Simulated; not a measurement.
# Tl3AsS3, a composed functional: a self-consistent calculation at fixed positions

Program: an electronic-structure code (development build), plane waves with its own PAW datasets. The cell is strained, with displaced atoms. It was generated, and needn't be a real material.

## Input

Lengths are in Å, energies in eV and positions fractional. Keys for the starting density, mixing and convergence are left out.

```yaml
crystal:
  lattice:
    - [6.17304, -0.011654, 0.007531]
    - [-1.699261, 5.961192, 0.001905]
    - [-1.677121, -2.235605, 5.494126]
  atoms:
    - { symbol: Tl, position: [0.984668, 0.988385, 0.584081] }
    - { symbol: Tl, position: [0.577554, 0.976401, 0.980171] }
    - { symbol: Tl, position: [0.009007, 0.6395, 0.004044] }
    - { symbol: As, position: [0.448606, 0.432575, 0.451144] }
    - { symbol: S, position: [0.425725, 0.396961, 0.052403] }
    - { symbol: S, position: [0.074759, 0.433005, 0.44902] }
    - { symbol: S, position: [0.435254, 0.077751, 0.406735] }
kpoints:
  mp_grid: { grid: [2, 2, 2], shift: [0, 0, 0] }
magnetization:
  spin_polarized: false
scf:
  occupations: { method: fermi_dirac, width: 0.0164 }
hamiltonian:
  pseudopotentials: { kind: paw }
  xc:
    exchange: hjs_pbesol
    correlation: pbesol
    exx: { coeff: 0.175, omega: 0.221 }
basis:
  ecutwfc: 420
```

## Result

The hybrid ran on the mesh above. Its free energy and density were then corrected to a 3×3×4 mesh, by adding the change that a PBEsol run showed between the two meshes.

- Free energy: -41464.5591 eV per cell, -5923.5084 eV per atom (its zero depends on the PAW datasets)
- Valence electrons: 72
- k-points at the start of the run: 8
- Spin: not polarised

Electrons near each atom are the smooth valence density's integral over a sphere (radii in Å: Tl 1.40, As 1.40, S 1.32). The spheres may overlap, only waves up to 11 Å⁻¹ are summed, and the values aren't ionic charges.

| Atom | Electrons |
|---|---|
| Tl 1 | 11.13 |
| Tl 2 | 11.15 |
| Tl 3 | 11.13 |
| As 4 | 14.19 |
| S 5 | 5.19 |
| S 6 | 5.21 |
| S 7 | 5.40 |

Long-wave Fourier components of the smooth valence density, as its integral over the cell times exp(-iG·r), in electrons:

| h k l | d, Å | Re | Im |
|---|---|---|---|
| 0 1 0 | 5.519 | -1.77 | -2.03 |
| 1 0 0 | 5.502 | -5.11 | -4.96 |
| 0 0 1 | 5.498 | -4.56 | -3.27 |
| 1 -1 0 | 4.941 | 6.46 | -3.19 |
| 0 1 -1 | 4.933 | 7.51 | 4.19 |
| 1 0 -1 | 4.916 | 4.34 | -1.01 |
| 1 -1 1 | 3.677 | -24.9 | -0.19 |
| 1 -1 -1 | 3.673 | -20.7 | -2.11 |
| 1 1 -1 | 3.669 | -22.5 | 0.25 |
| 0 1 1 | 3.320 | -0.24 | 19.1 |
| 1 1 0 | 3.320 | -1.34 | 20.2 |
| 1 0 1 | 3.318 | -2.39 | 14.0 |
| 1 -2 0 | 2.955 | -8.98 | 12.9 |
| 0 2 -1 | 2.952 | -10.5 | -11.0 |

This state isn't known to be the ground state.
